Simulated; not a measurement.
# Li4O8Ga4, a composed functional: a self-consistent calculation at fixed positions

Program: an electronic-structure code (development build), plane waves with its own PAW datasets. The cell is strained, with displaced atoms. It was generated, and needn't be a real material.

## Input

Lengths are in Å, energies in eV and positions fractional. Keys for the starting density, mixing and convergence are left out.

```yaml
crystal:
  lattice:
    - [5.407697, 0.006984, -0.022828]
    - [0.008242, 6.317163, -0.009007]
    - [-0.021178, -0.00708, 4.987749]
  atoms:
    - { symbol: Li, position: [0.431146, 0.121992, 0.521877] }
    - { symbol: Li, position: [0.577552, 0.862194, 0.010777] }
    - { symbol: Li, position: [0.103741, 0.603511, 0.020815] }
    - { symbol: Li, position: [0.91022, 0.398958, 0.538445] }
    - { symbol: O, position: [0.067163, 0.12607, 0.351076] }
    - { symbol: O, position: [0.933899, 0.898243, 0.890239] }
    - { symbol: O, position: [0.405595, 0.623914, 0.859615] }
    - { symbol: O, position: [0.551497, 0.383674, 0.372251] }
    - { symbol: Ga, position: [0.084807, 0.119282, 0.984981] }
    - { symbol: Ga, position: [0.920441, 0.878295, 0.507268] }
    - { symbol: Ga, position: [0.411757, 0.65228, 0.529321] }
    - { symbol: Ga, position: [0.561911, 0.361549, 0.984141] }
    - { symbol: O, position: [0.373806, 0.148338, 0.88287] }
    - { symbol: O, position: [0.605961, 0.870975, 0.38732] }
    - { symbol: O, position: [0.070407, 0.650463, 0.407921] }
    - { symbol: O, position: [0.92357, 0.327105, 0.908154] }
kpoints:
  mp_grid: { grid: [4, 3, 4], shift: [0.5, 0.5, 0.0] }
magnetization:
  spin_polarized: false
scf:
  occupations: { method: fermi_dirac }
  lower_state_search: "off"
hamiltonian:
  pseudopotentials: { kind: paw }
  xc: { exchange: r2scan, correlation: pbe }
basis:
  ecutwfc: 500
```

## Result

- Free energy: -20539.8667 eV per cell, -1283.7417 eV per atom (its zero depends on the PAW datasets)
- Energy extrapolated to zero smearing: -20539.8667 eV per cell
- Valence electrons: 112
- k-points at the start of the run: 24
- Spin: not polarised

Electrons near each atom are the smooth valence density's integral over a sphere (radii in Å: Li 1.40, O 0.95, Ga 1.40). The spheres may overlap, only waves up to 11 Å⁻¹ are summed, and the values aren't ionic charges.

| Atom | Electrons |
|---|---|
| Li 1 | 3.84 |
| Li 2 | 3.60 |
| Li 3 | 3.59 |
| Li 4 | 3.51 |
| O 5 | 5.78 |
| O 6 | 5.88 |
| O 7 | 5.92 |
| O 8 | 5.71 |
| Ga 9 | 15.27 |
| Ga 10 | 13.58 |
| Ga 11 | 13.42 |
| Ga 12 | 12.88 |
| O 13 | 5.98 |
| O 14 | 5.84 |
| O 15 | 5.86 |
| O 16 | 5.93 |

Long-wave Fourier components of the smooth valence density, as the integral over the cell of the density times exp(-iG·r), in electrons:

| h k l | d, Å | Re | Im |
|---|---|---|---|
| 0 1 0 | 6.317 | 3.78 | -0.50 |
| 1 0 0 | 5.407 | 1.39 | -3.76 |
| 0 0 1 | 4.988 | 0.63 | 4.37 |
| 1 1 0 | 4.113 | 22.1 | 1.28 |
| 1 -1 0 | 4.103 | 23.2 | 2.09 |
| 0 1 -1 | 3.920 | 0.53 | -26.9 |
| 0 1 1 | 3.909 | 0.83 | -28.9 |
| 1 0 -1 | 3.682 | -2.16 | -1.17 |
| 1 0 1 | 3.651 | 3.80 | -4.28 |
| 1 1 -1 | 3.186 | 0.19 | -14.0 |
| 1 -1 -1 | 3.176 | 5.20 | -9.41 |
| 1 -1 1 | 3.161 | 1.94 | -8.03 |
| 1 1 1 | 3.160 | 2.58 | -6.96 |
| 0 2 0 | 3.159 | -6.70 | -0.28 |

This state isn't known to be the ground state.
